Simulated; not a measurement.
# I4Te4, r2SCAN: a self-consistent calculation at fixed positions

Program: an electronic-structure code (development build), plane waves with its own PAW datasets. The cell is strained, with displaced atoms. It was generated, and needn't be a real material.

## Input

Lengths are in Å, energies in eV and positions fractional. Keys for the starting density, mixing and convergence are left out.

```yaml
crystal:
  lattice:
    - [0.116358, 4.060851, 0.039544]
    - [7.366068, -1.81642, -0.065065]
    - [-0.165487, 1.933077, -9.295335]
  atoms:
    - { symbol: I, position: [0.726139, 0.168018, 0.825662] }
    - { symbol: I, position: [0.339665, 0.874892, 0.178206] }
    - { symbol: Te, position: [0.942707, 0.68927, 0.831253] }
    - { symbol: Te, position: [0.125705, 0.351137, 0.151376] }
    - { symbol: I, position: [0.166056, 0.766752, 0.538879] }
    - { symbol: I, position: [0.94144, 0.246749, 0.429948] }
    - { symbol: Te, position: [0.308596, 0.409401, 0.80292] }
    - { symbol: Te, position: [0.754587, 0.589205, 0.184177] }
kpoints:
  mp_grid: { grid: [5, 3, 2], shift: [0.0, 0.0, 0.0] }
magnetization:
  spin_polarized: false
scf:
  occupations: { method: methfessel_paxton, width: 0.2567 }
  lower_state_search: "off"
hamiltonian:
  pseudopotentials: { kind: paw }
  xc: r2scan
basis:
  ecutwfc: 500
```

## Result

- Free energy: -58090.1659 eV per cell, -7261.2707 eV per atom (its zero depends on the PAW datasets)
- Energy extrapolated to zero smearing: -58090.1663 eV per cell
- Valence electrons: 132
- k-points at the start of the run: 16
- Spin: not polarised

Electrons near each atom are the smooth valence density's integral over a sphere (radii in Å: I 1.40, Te 1.40). The spheres may overlap, only waves up to 11 Å⁻¹ are summed, and the values aren't ionic charges.

| Atom | Electrons |
|---|---|
| I 1 | 15.20 |
| I 2 | 15.13 |
| Te 3 | 14.03 |
| Te 4 | 14.17 |
| I 5 | 15.05 |
| I 6 | 15.09 |
| Te 7 | 14.12 |
| Te 8 | 14.16 |

Long-wave Fourier components of the smooth valence density, as its integral over the cell times exp(-iG·r), in electrons:

| h k l | d, Å | Re | Im |
|---|---|---|---|
| 0 0 1 | 9.315 | 11.0 | -1.82 |
| 0 1 0 | 7.414 | -17.7 | -0.84 |
| 0 1 -1 | 5.850 | -13.8 | -0.98 |
| 0 1 1 | 5.753 | -4.99 | -2.65 |
| 0 0 2 | 4.657 | -24.0 | 1.82 |
| 0 1 -2 | 3.974 | -10.6 | 0.37 |
| 0 1 2 | 3.914 | 32.0 | 3.53 |
| 1 0 0 | 3.902 | 23.9 | -7.67 |
| 1 0 1 | 3.864 | -16.5 | 5.08 |
| 1 -1 0 | 3.787 | -20.5 | 2.70 |
| 1 -1 1 | 3.765 | 12.7 | -1.56 |
| 0 2 0 | 3.707 | -31.1 | 6.66 |
| 0 2 -1 | 3.465 | 1.15 | 7.33 |
| 0 2 1 | 3.424 | 30.5 | -6.85 |

This state isn't known to be the ground state.
